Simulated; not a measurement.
# CuO2B, a composed functional: a self-consistent calculation at fixed positions

Program: an electronic-structure code (development build), plane waves with its own PAW datasets. The cell is a known structure type with other elements put in, then strained and with its atoms displaced. It was generated, and needn't be a real material.

## Input

Lengths are in Å, energies in eV and positions fractional. Keys for the starting density, mixing and convergence are left out.

```yaml
crystal:
  lattice:
    - [2.738948, 0.00706, 0.031735]
    - [-1.36336, 2.471361, -0.030195]
    - [0.056761, -1.681638, 5.309944]
  atoms:
    - { symbol: Cu, position: [0.013178, 0.021507, 0.98636] }
    - { symbol: O, position: [0.099121, 0.208805, 0.326738] }
    - { symbol: O, position: [0.910163, 0.783684, 0.660783] }
    - { symbol: B, position: [0.528018, 0.996615, 0.509101] }
kpoints:
  mp_grid: { grid: [5, 5, 2], shift: [0, 0, 0] }
magnetization:
  spin_polarized: false
scf:
  occupations: { method: fermi_dirac }
hamiltonian:
  pseudopotentials: { kind: paw }
  xc: { exchange: pbesol, correlation: pbesol, exx: { coeff: 0.165 } }
basis:
  ecutwfc: 420
```

## Result

The hybrid ran on the mesh above. Its free energy and density were then corrected to a 7×8×4 mesh, by adding the change that a PBEsol run showed between the two meshes.

- Free energy: -7870.3370 eV per cell, -1967.5843 eV per atom (its zero depends on the PAW datasets)
- Valence electrons: 34
- k-points at the start of the run: 26
- Spin: not polarised

Electrons near each atom are the smooth valence density's integral over a sphere (radii in Å: Cu 1.40, O 0.95, B 1.15). The spheres may overlap, only waves up to 11 Å⁻¹ are summed, and the values aren't ionic charges.

| Atom | Electrons |
|---|---|
| Cu 1 | 19.48 |
| O 2 | 5.70 |
| O 3 | 5.80 |
| B 4 | 2.66 |

Long-wave Fourier components of the smooth valence density, as the integral over the cell of the density times exp(-iG·r), in electrons:

| h k l | d, Å | Re | Im |
|---|---|---|---|
| 0 0 1 | 5.299 | 9.65 | 1.33 |
| 0 0 2 | 2.650 | 10.3 | 2.00 |
| 0 1 -1 | 2.450 | 17.6 | -3.00 |
| 1 0 0 | 2.380 | 18.3 | -1.12 |
| 1 -1 0 | 2.355 | 17.5 | 0.50 |
| 0 1 0 | 2.355 | 15.0 | -1.65 |
| 1 -1 1 | 2.306 | 14.6 | 1.58 |
| 1 0 -1 | 2.290 | 13.4 | -2.21 |
| 0 1 -2 | 2.112 | 5.59 | -3.20 |
| 1 0 1 | 2.069 | 6.46 | -0.10 |
| 1 -1 -1 | 2.026 | 6.10 | 0.06 |
| 0 1 1 | 1.942 | 5.36 | -0.88 |
| 1 -1 2 | 1.935 | 5.13 | 2.44 |
| 1 0 -2 | 1.903 | 5.37 | -2.20 |

This state isn't known to be the ground state.
